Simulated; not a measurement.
# Te4La4PbF6I, r2SCAN: a self-consistent calculation at fixed positions

Program: an electronic-structure code (development build), plane waves with its own PAW datasets. The cell is a stack of two films. It was generated, and needn't be a real material.

## Input

Lengths are in Å, energies in eV and positions fractional. Keys for the starting density, mixing and convergence are left out.

```yaml
crystal:
  lattice:
    - [5.178185, 0.002843, -0.03359]
    - [-2.395259, -4.379436, -0.007358]
    - [-0.11297, 0.091377, 17.395768]
  atoms:
    - { symbol: Te, position: [0.753252, 0.735079, 0.118785] }
    - { symbol: Te, position: [0.451083, 0.066456, 0.26515] }
    - { symbol: Te, position: [0.110311, 0.390583, 0.433061] }
    - { symbol: Te, position: [0.757335, 0.745052, 0.585369] }
    - { symbol: La, position: [0.453605, 0.085211, 0.041262] }
    - { symbol: La, position: [0.098047, 0.411936, 0.204072] }
    - { symbol: La, position: [0.757865, 0.747978, 0.350385] }
    - { symbol: La, position: [0.439059, 0.083825, 0.508135] }
    - { symbol: Pb, position: [0.806093, 0.815653, 0.839713] }
    - { symbol: F, position: [0.139688, 0.862719, 0.746165] }
    - { symbol: F, position: [0.924399, 0.706138, 0.977095] }
    - { symbol: F, position: [0.001042, 0.273742, 0.875929] }
    - { symbol: F, position: [0.441309, 0.790715, 0.925928] }
    - { symbol: F, position: [0.642891, 0.912461, 0.711579] }
    - { symbol: F, position: [0.541533, 0.383253, 0.799404] }
    - { symbol: I, position: [0.448786, 0.136871, 0.673069] }
kpoints:
  mp_grid: { grid: [4, 4, 1], shift: [0.0, 0.0, 0.5] }
magnetization:
  spin_polarized: false
scf:
  occupations: { method: fermi_dirac }
  lower_state_search: "off"
hamiltonian:
  pseudopotentials: { kind: paw }
  xc: r2scan
basis:
  ecutwfc: 500
```

## Result

- Free energy: -77353.6621 eV per cell, -4834.6039 eV per atom (its zero depends on the PAW datasets)
- Energy extrapolated to zero smearing: -77353.5228 eV per cell
- Valence electrons: 181
- k-points at the start of the run: 10
- Spin: not polarised

Electrons near each atom are the smooth valence density's integral over a sphere (radii in Å: Te 1.40, La 1.40, Pb 1.40, F 0.96, I 1.40). The spheres may overlap, only waves up to 11 Å⁻¹ are summed, and the values aren't ionic charges.

| Atom | Electrons |
|---|---|
| Te 1 | 14.27 |
| Te 2 | 14.32 |
| Te 3 | 14.30 |
| Te 4 | 14.15 |
| La 5 | 8.04 |
| La 6 | 8.26 |
| La 7 | 8.21 |
| La 8 | 8.28 |
| Pb 9 | 11.95 |
| F 10 | 6.74 |
| F 11 | 6.67 |
| F 12 | 6.68 |
| F 13 | 6.68 |
| F 14 | 6.78 |
| F 15 | 6.74 |
| I 16 | 15.29 |

Long-wave Fourier components of the smooth valence density, as its integral over the cell times exp(-iG·r), in electrons:

| h k l | d, Å | Re | Im |
|---|---|---|---|
| 0 0 1 | 17.394 | -3.44 | 10.2 |
| 0 0 2 | 8.697 | -11.8 | -2.28 |
| 0 0 3 | 5.798 | -4.22 | -0.03 |
| 1 0 0 | 4.541 | -16.9 | 19.2 |
| 1 0 -1 | 4.412 | 13.6 | 15.9 |
| 0 1 0 | 4.378 | 21.4 | 17.3 |
| 1 0 1 | 4.376 | -3.59 | 2.00 |
| 1 -1 0 | 4.371 | 11.7 | -13.9 |
| 0 0 4 | 4.348 | -3.83 | 4.45 |
| 0 1 -1 | 4.256 | 6.44 | 3.13 |
| 1 -1 -1 | 4.245 | -7.23 | -11.4 |
| 0 1 1 | 4.235 | -7.05 | 28.0 |
| 1 -1 1 | 4.234 | 12.7 | 7.39 |
| 1 0 -2 | 4.053 | 3.54 | -17.4 |

This state isn't known to be the ground state.
